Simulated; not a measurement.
# CoO3Sr, PBE +U: a self-consistent calculation at fixed positions

Program: an electronic-structure code (development build), plane waves with its own PAW datasets. The cell is a known structure type with other elements put in, at an estimated volume. It was generated, and needn't be a real material.

## Input

Lengths are in Å, energies in eV and positions fractional. Keys for the starting density, mixing and convergence are left out.

```yaml
crystal:
  lattice:
    - [3.73482947, 0.0, 0.0]
    - [0.0, 3.73482947, 0.0]
    - [0.0, 0.0, 3.73482947]
  atoms:
    - { symbol: Co, position: [0.0, 0.0, 0.0], spin: 3.0 }
    - { symbol: O, position: [0.5, 0.0, 0.0] }
    - { symbol: O, position: [0.0, 0.5, 0.0] }
    - { symbol: O, position: [0.0, 0.0, 0.5] }
    - { symbol: Sr, position: [0.5, 0.5, 0.5] }
kpoints:
  mp_grid: { grid: [5, 5, 5], shift: [0.0, 0.0, 0.0] }
magnetization:
  spin_polarized: true
scf:
  occupations: { method: gaussian, width: 0.0488 }
hamiltonian:
  pseudopotentials: { kind: paw }
  xc: pbe
  hubbard:
    sites: [{ species: Co, l: d, u_eff: 6.01 }]
    projectors: all-electron-ortho-atomic
basis:
  ecutwfc: 420
```

## Result

- Free energy: -10369.7756 eV per cell, -2073.9551 eV per atom (its zero depends on the PAW datasets)
- Energy extrapolated to zero smearing: -10369.7723 eV per cell
- Valence electrons: 45
- k-points at the start of the run: 63 (the crystal's symmetry wasn't imposed)
- Spin: collinear
- Total spin moment of the cell: about 1.8 μB

Electrons near each atom are the smooth valence density's integral over a sphere (radii in Å: Co 1.39, O 0.95, Sr 1.40). The spheres may overlap, only waves up to 11 Å⁻¹ are summed, and the values aren't ionic charges. The spin moments are the program's own, from other spheres that don't overlap.

| Atom | Electrons | Spin moment, μB |
|---|---|---|
| Co 1 | 18.19 | 1.78 |
| O 2 | 5.70 | -0.07 |
| O 3 | 5.70 | -0.07 |
| O 4 | 5.70 | -0.07 |
| Sr 5 | 8.20 | 0.00 |

Eigenvalues of the Hubbard occupation matrices (spin up; spin down):

- Co 1 3d: 0.76 0.76 1.00 1.00 1.00; 0.13 0.25 0.25 0.99 0.99

Long-wave Fourier components of the smooth valence density, as its integral over the cell times exp(-iG·r), in electrons:

| h k l | d, Å | Re | Im |
|---|---|---|---|
| 0 0 1 | 3.735 | 12.7 | 0.00 |
| 0 1 0 | 3.735 | 12.7 | 0.00 |
| 1 0 0 | 3.735 | 12.7 | 0.00 |
| 0 1 1 | 2.641 | 11.4 | 0.00 |
| 0 1 -1 | 2.641 | 11.3 | 0.00 |
| 1 0 1 | 2.641 | 11.3 | 0.00 |
| 1 0 -1 | 2.641 | 11.4 | 0.00 |
| 1 1 0 | 2.641 | 11.3 | 0.00 |
| 1 -1 0 | 2.641 | 11.4 | 0.00 |
| 1 1 1 | 2.156 | -2.64 | 0.00 |
| 1 1 -1 | 2.156 | -2.64 | 0.00 |
| 1 -1 1 | 2.156 | -2.64 | 0.00 |
| 1 -1 -1 | 2.156 | -2.57 | 0.00 |
| 0 0 2 | 1.867 | 19.0 | 0.00 |

A later search on this cell and these settings reached a state 8.6 meV per atom lower, so the state above isn't the ground state.
